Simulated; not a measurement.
# O2Rb2Hg, PBE with spin-orbit coupling: a self-consistent calculation at fixed positions

Program: an electronic-structure code (development build), plane waves with its own PAW datasets. The cell is strained, with displaced atoms. It was generated, and needn't be a real material.

## Input

Lengths are in Å, energies in eV and positions fractional. Keys for the starting density, mixing and convergence are left out.

```yaml
crystal:
  lattice:
    - [0.002539, 4.213199, -0.011239]
    - [4.198236, 0.002539, -0.005564]
    - [2.109946, 2.127178, -7.266668]
  atoms:
    - { symbol: O, position: [0.134075, 0.139632, 0.719062] }
    - { symbol: O, position: [0.833279, 0.858264, 0.27836] }
    - { symbol: Rb, position: [0.321677, 0.340829, 0.337535] }
    - { symbol: Rb, position: [0.659886, 0.678332, 0.682431] }
    - { symbol: Hg, position: [0.015419, 0.992003, 0.995186] }
kpoints:
  mp_grid: { grid: [5, 5, 3], shift: [0.5, 0.0, 0.5] }
magnetization:
  noncollinear: true
  spin_orbit: true
scf:
  occupations: { method: fermi_dirac }
hamiltonian:
  pseudopotentials: { kind: paw_fr }
  xc: pbe
basis:
  ecutwfc: 420
```

## Result

- Free energy: -21524.8812 eV per cell, -4304.9762 eV per atom (its zero depends on the PAW datasets)
- Energy extrapolated to zero smearing: -21524.8812 eV per cell
- Valence electrons: 50
- k-points at the start of the run: 38
- Spin: spinor wavefunctions, with every site's spin moment under 0.01 μB

Electrons near each atom are the smooth valence density's integral over a sphere (radii in Å: O 0.95, Rb 1.40, Hg 1.40). The spheres may overlap, only waves up to 11 Å⁻¹ are summed, and the values aren't ionic charges.

| Atom | Electrons |
|---|---|
| O 1 | 5.55 |
| O 2 | 5.51 |
| Rb 3 | 7.48 |
| Rb 4 | 7.48 |
| Hg 5 | 18.74 |

Long-wave Fourier components of the smooth valence density, as the integral over the cell of the density times exp(-iG·r), in electrons:

| h k l | d, Å | Re | Im |
|---|---|---|---|
| 0 0 1 | 7.258 | 8.84 | 0.95 |
| 1 0 1 | 4.052 | 16.2 | -0.18 |
| 1 0 0 | 4.040 | 15.7 | -1.16 |
| 0 1 1 | 4.036 | 15.8 | 2.07 |
| 0 1 0 | 4.030 | 16.3 | 1.13 |
| 0 0 2 | 3.629 | -1.21 | 1.44 |
| 1 0 2 | 3.186 | 14.1 | -2.02 |
| 0 1 2 | 3.175 | 13.5 | -0.39 |
| 1 0 -1 | 3.169 | 13.3 | -1.37 |
| 0 1 -1 | 3.167 | 13.7 | 0.31 |
| 1 1 1 | 2.976 | 29.4 | 0.30 |
| 1 -1 0 | 2.972 | 29.2 | 0.00 |
| 1 1 2 | 2.759 | 7.50 | 0.44 |
| 1 -1 1 | 2.752 | 6.88 | -1.63 |

This state isn't known to be the ground state.
